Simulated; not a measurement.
# Hg4Cu2Hf2, a composed functional: a self-consistent calculation at fixed positions

Program: an electronic-structure code (development build), plane waves with its own PAW datasets. The cell is strained, with displaced atoms. It was generated, and needn't be a real material.

## Input

Lengths are in Å, energies in eV and positions fractional. Keys for the starting density, mixing and convergence are left out.

```yaml
crystal:
  lattice:
    - [-3.60452, 0.030921, 3.677951]
    - [3.407045, 0.103418, 3.480476]
    - [0.072497, 7.143527, 0.134338]
  atoms:
    - { symbol: Hg, position: [0.991369, 0.048152, 0.036207] }
    - { symbol: Hg, position: [0.464058, 0.545143, 0.486396] }
    - { symbol: Hg, position: [0.036435, 0.521605, 0.803886] }
    - { symbol: Hg, position: [0.496613, 0.985715, 0.268798] }
    - { symbol: Cu, position: [0.992639, 0.981839, 0.489716] }
    - { symbol: Cu, position: [0.52249, 0.43582, 0.021036] }
    - { symbol: Hf, position: [0.989449, 0.596664, 0.24445] }
    - { symbol: Hf, position: [0.514092, 0.021586, 0.783395] }
kpoints:
  mp_grid: { grid: [4, 4, 3], shift: [0.5, 0.0, 0.5] }
magnetization:
  spin_polarized: false
scf:
  occupations: { method: fermi_dirac }
  lower_state_search: "off"
hamiltonian:
  pseudopotentials: { kind: paw }
  xc: { exchange: r2scan, correlation: pbe }
basis:
  ecutwfc: 500
```

## Result

- Free energy: -100023.1842 eV per cell, -12502.8980 eV per atom (its zero depends on the PAW datasets)
- Energy extrapolated to zero smearing: -100023.1160 eV per cell
- Valence electrons: 170
- k-points at the start of the run: 24
- Spin: not polarised

Electrons near each atom are the smooth valence density's integral over a sphere (radii in Å: Hg 1.40, Cu 1.40, Hf 1.40). The spheres may overlap, only waves up to 11 Å⁻¹ are summed, and the values aren't ionic charges.

| Atom | Electrons |
|---|---|
| Hg 1 | 18.79 |
| Hg 2 | 18.66 |
| Hg 3 | 18.54 |
| Hg 4 | 18.64 |
| Cu 5 | 18.25 |
| Cu 6 | 18.35 |
| Hf 7 | 23.79 |
| Hf 8 | 23.55 |

Long-wave Fourier components of the smooth valence density, as its integral over the cell times exp(-iG·r), in electrons:

| h k l | d, Å | Re | Im |
|---|---|---|---|
| 0 0 1 | 7.138 | 9.16 | -10.6 |
| 1 0 0 | 5.148 | 0.19 | -0.37 |
| 0 1 0 | 4.866 | 4.88 | 8.18 |
| 1 0 1 | 4.199 | 3.74 | -6.93 |
| 1 0 -1 | 4.153 | -1.95 | 17.1 |
| 0 1 1 | 4.101 | 7.07 | -10.8 |
| 0 1 -1 | 3.945 | -17.7 | -22.0 |
| 1 1 0 | 3.573 | -3.83 | 20.0 |
| 0 0 2 | 3.569 | -3.96 | 12.8 |
| 1 -1 0 | 3.501 | -7.36 | -7.94 |
| 1 1 1 | 3.245 | -8.54 | -5.28 |
| 1 -1 -1 | 3.171 | 1.47 | 0.34 |
| 1 1 -1 | 3.147 | -7.16 | 9.06 |
| 1 -1 1 | 3.116 | -18.6 | -17.9 |

This state isn't known to be the ground state.
